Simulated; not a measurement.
# Cu5Sr, PBE: a self-consistent calculation at fixed positions

Program: an electronic-structure code (development build), plane waves with its own PAW datasets. The cell is strained, with displaced atoms. It was generated, and needn't be a real material.

## Input

Lengths are in Å, energies in eV and positions fractional. Keys for the starting density, mixing and convergence are left out.

```yaml
crystal:
  lattice:
    - [5.048186, -0.07845, 0.028]
    - [-2.592032, 4.619754, 0.035691]
    - [0.021597, 0.044258, 4.092378]
  atoms:
    - { symbol: Cu, position: [0.355272, 0.669211, 0.951522] }
    - { symbol: Cu, position: [0.628956, 0.316704, 0.980826] }
    - { symbol: Sr, position: [0.011642, 0.034933, 0.974328] }
    - { symbol: Cu, position: [0.526909, 0.043499, 0.495219] }
    - { symbol: Cu, position: [0.532587, 0.492266, 0.476532] }
    - { symbol: Cu, position: [0.028959, 0.502612, 0.512253] }
kpoints:
  mp_grid: { grid: [4, 4, 5], shift: [0.5, 0.0, 0.5] }
magnetization:
  spin_polarized: false
scf:
  occupations: { method: fermi_dirac }
  lower_state_search: "off"
hamiltonian:
  pseudopotentials: { kind: paw }
  xc: pbe
basis:
  ecutwfc: 420
```

## Result

- Free energy: -36669.9394 eV per cell, -6111.6566 eV per atom (its zero depends on the PAW datasets)
- Energy extrapolated to zero smearing: -36669.9040 eV per cell
- Valence electrons: 105
- k-points at the start of the run: 40
- Spin: not polarised

Electrons near each atom are the smooth valence density's integral over a sphere (radii in Å: Cu 1.40, Sr 1.40). The spheres may overlap, only waves up to 11 Å⁻¹ are summed, and the values aren't ionic charges.

| Atom | Electrons |
|---|---|
| Cu 1 | 18.62 |
| Cu 2 | 18.71 |
| Sr 3 | 8.16 |
| Cu 4 | 18.70 |
| Cu 5 | 18.72 |
| Cu 6 | 18.66 |

Long-wave Fourier components of the smooth valence density, as the integral over the cell of the density times exp(-iG·r), in electrons:

| h k l | d, Å | Re | Im |
|---|---|---|---|
| 0 1 0 | 4.578 | -25.7 | -7.25 |
| 1 -1 0 | 4.478 | -23.2 | -2.26 |
| 1 0 0 | 4.364 | -31.4 | 1.59 |
| 0 0 1 | 4.091 | -10.7 | 6.26 |
| 0 1 1 | 3.084 | 4.59 | 0.84 |
| 1 -1 -1 | 3.021 | 11.8 | 7.23 |
| 1 -1 1 | 3.019 | 5.22 | -1.58 |
| 0 1 -1 | 3.018 | 9.10 | 3.87 |
| 1 0 1 | 3.015 | 3.21 | -3.10 |
| 1 0 -1 | 2.955 | -2.75 | -4.02 |
| 1 -2 0 | 2.648 | 18.7 | -2.69 |
| 1 1 0 | 2.577 | 17.5 | 7.72 |
| 2 -1 0 | 2.523 | 17.7 | 11.2 |
| 0 2 0 | 2.289 | 23.4 | -8.34 |

This state isn't known to be the ground state.
